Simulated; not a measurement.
# GeSnCu2, PBE: a self-consistent calculation at fixed positions

Program: an electronic-structure code (development build), plane waves with its own PAW datasets. The cell is a known structure type with other elements put in, then strained and with its atoms displaced. It was generated, and needn't be a real material.

## Input

Lengths are in Å, energies in eV and positions fractional. Keys for the starting density, mixing and convergence are left out.

```yaml
crystal:
  lattice:
    - [-0.057593, 3.282245, 3.13744]
    - [3.082018, -0.007004, 3.086851]
    - [3.106139, 3.255777, -0.031126]
  atoms:
    - { symbol: Ge, position: [0.526532, 0.426141, 0.537463] }
    - { symbol: Sn, position: [0.971075, 0.033679, 0.00574] }
    - { symbol: Cu, position: [0.255345, 0.302226, 0.239066] }
    - { symbol: Cu, position: [0.748534, 0.791228, 0.737228] }
kpoints:
  mp_grid: { grid: [5, 5, 5], shift: [0.5, 0.5, 0.0] }
magnetization:
  spin_polarized: false
scf:
  occupations: { method: fermi_dirac, width: 0.0825 }
  lower_state_search: "off"
hamiltonian:
  pseudopotentials: { kind: paw }
  xc: pbe
basis:
  ecutwfc: 420
```

## Result

- Free energy: -23568.2542 eV per cell, -5892.0635 eV per atom (its zero depends on the PAW datasets)
- Energy extrapolated to zero smearing: -23568.2414 eV per cell
- Valence electrons: 66
- k-points at the start of the run: 63
- Spin: not polarised

Electrons near each atom are the smooth valence density's integral over a sphere (radii in Å: Ge 1.40, Sn 1.40, Cu 1.40). The spheres may overlap, only waves up to 11 Å⁻¹ are summed, and the values aren't ionic charges.

| Atom | Electrons |
|---|---|
| Ge 1 | 12.98 |
| Sn 2 | 12.37 |
| Cu 3 | 18.62 |
| Cu 4 | 18.63 |

Long-wave Fourier components of the smooth valence density, as its integral over the cell times exp(-iG·r), in electrons:

| h k l | d, Å | Re | Im |
|---|---|---|---|
| 1 0 0 | 3.716 | -1.89 | 3.52 |
| 0 0 1 | 3.675 | -1.10 | 2.13 |
| 0 1 0 | 3.635 | -1.34 | -6.40 |
| 1 1 1 | 3.624 | 0.65 | -1.71 |
| 1 0 1 | 3.272 | -12.2 | -4.59 |
| 1 1 0 | 3.127 | -10.3 | 11.6 |
| 0 1 1 | 3.122 | -11.1 | 6.63 |
| 1 -1 0 | 2.271 | 36.1 | 4.58 |
| 2 1 1 | 2.267 | 38.1 | -6.14 |
| 0 1 -1 | 2.254 | 35.2 | -4.92 |
| 1 1 2 | 2.247 | 38.2 | -5.85 |
| 1 0 -1 | 2.239 | 38.4 | -0.32 |
| 1 2 1 | 2.181 | 33.2 | -9.85 |
| 2 0 1 | 1.970 | -0.12 | 5.57 |

This state isn't known to be the ground state.
